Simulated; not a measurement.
# SiCsF6, PBE: a self-consistent calculation at fixed positions

Program: an electronic-structure code (development build), plane waves with its own PAW datasets. The cell is a known structure type with other elements put in, then strained and with its atoms displaced. It was generated, and needn't be a real material.

## Input

Lengths are in Å, energies in eV and positions fractional. Keys for the starting density, mixing and convergence are left out.

```yaml
crystal:
  lattice:
    - [4.904641, 0.024438, 0.009535]
    - [-0.65585, 4.843769, -0.022871]
    - [-0.674628, -0.804922, 4.770653]
  atoms:
    - { symbol: Si, position: [0.987445, 0.964518, 0.998796] }
    - { symbol: Cs, position: [0.484878, 0.499224, 0.478639] }
    - { symbol: F, position: [0.756681, 0.774664, 0.072073] }
    - { symbol: F, position: [0.092973, 0.734888, 0.726552] }
    - { symbol: F, position: [0.756279, 0.085472, 0.735938] }
    - { symbol: F, position: [0.262463, 0.25505, 0.90385] }
    - { symbol: F, position: [0.260062, 0.902205, 0.246603] }
    - { symbol: F, position: [0.906271, 0.246441, 0.239802] }
kpoints:
  mp_grid: { grid: [4, 4, 4], shift: [0.5, 0.5, 0.5] }
magnetization:
  spin_polarized: false
scf:
  occupations: { method: fermi_dirac }
  lower_state_search: "off"
hamiltonian:
  pseudopotentials: { kind: paw }
  xc: pbe
basis:
  ecutwfc: 420
```

## Result

- Free energy: -11160.1710 eV per cell, -1395.0214 eV per atom (its zero depends on the PAW datasets)
- Energy extrapolated to zero smearing: -11160.0536 eV per cell
- Valence electrons: 55
- k-points at the start of the run: 32
- Spin: not polarised

Electrons near each atom are the smooth valence density's integral over a sphere (radii in Å: Si 1.40, Cs 1.40, F 0.96). The spheres may overlap, only waves up to 11 Å⁻¹ are summed, and the values aren't ionic charges.

| Atom | Electrons |
|---|---|
| Si 1 | 7.06 |
| Cs 2 | 6.72 |
| F 3 | 6.89 |
| F 4 | 6.69 |
| F 5 | 6.66 |
| F 6 | 6.59 |
| F 7 | 6.71 |
| F 8 | 6.68 |

Long-wave Fourier components of the smooth valence density, as its integral over the cell times exp(-iG·r), in electrons:

| h k l | d, Å | Re | Im |
|---|---|---|---|
| 1 0 0 | 4.801 | 6.69 | -0.32 |
| 0 1 0 | 4.776 | 7.39 | 0.74 |
| 0 0 1 | 4.768 | 6.48 | 0.00 |
| 0 1 -1 | 3.704 | 5.38 | 0.25 |
| 1 0 -1 | 3.690 | 4.35 | 0.27 |
| 1 -1 0 | 3.679 | 3.89 | 1.55 |
| 1 1 0 | 3.154 | 4.96 | 2.63 |
| 1 0 1 | 3.142 | 4.18 | 1.55 |
| 0 1 1 | 3.120 | 5.07 | -0.69 |
| 1 1 -1 | 2.940 | 6.36 | 1.55 |
| 1 -1 1 | 2.925 | 7.82 | 1.05 |
| 1 -1 -1 | 2.901 | 7.38 | -0.27 |
| 1 1 1 | 2.402 | -25.3 | -1.28 |
| 2 0 0 | 2.401 | -13.1 | 2.53 |

This state isn't known to be the ground state.
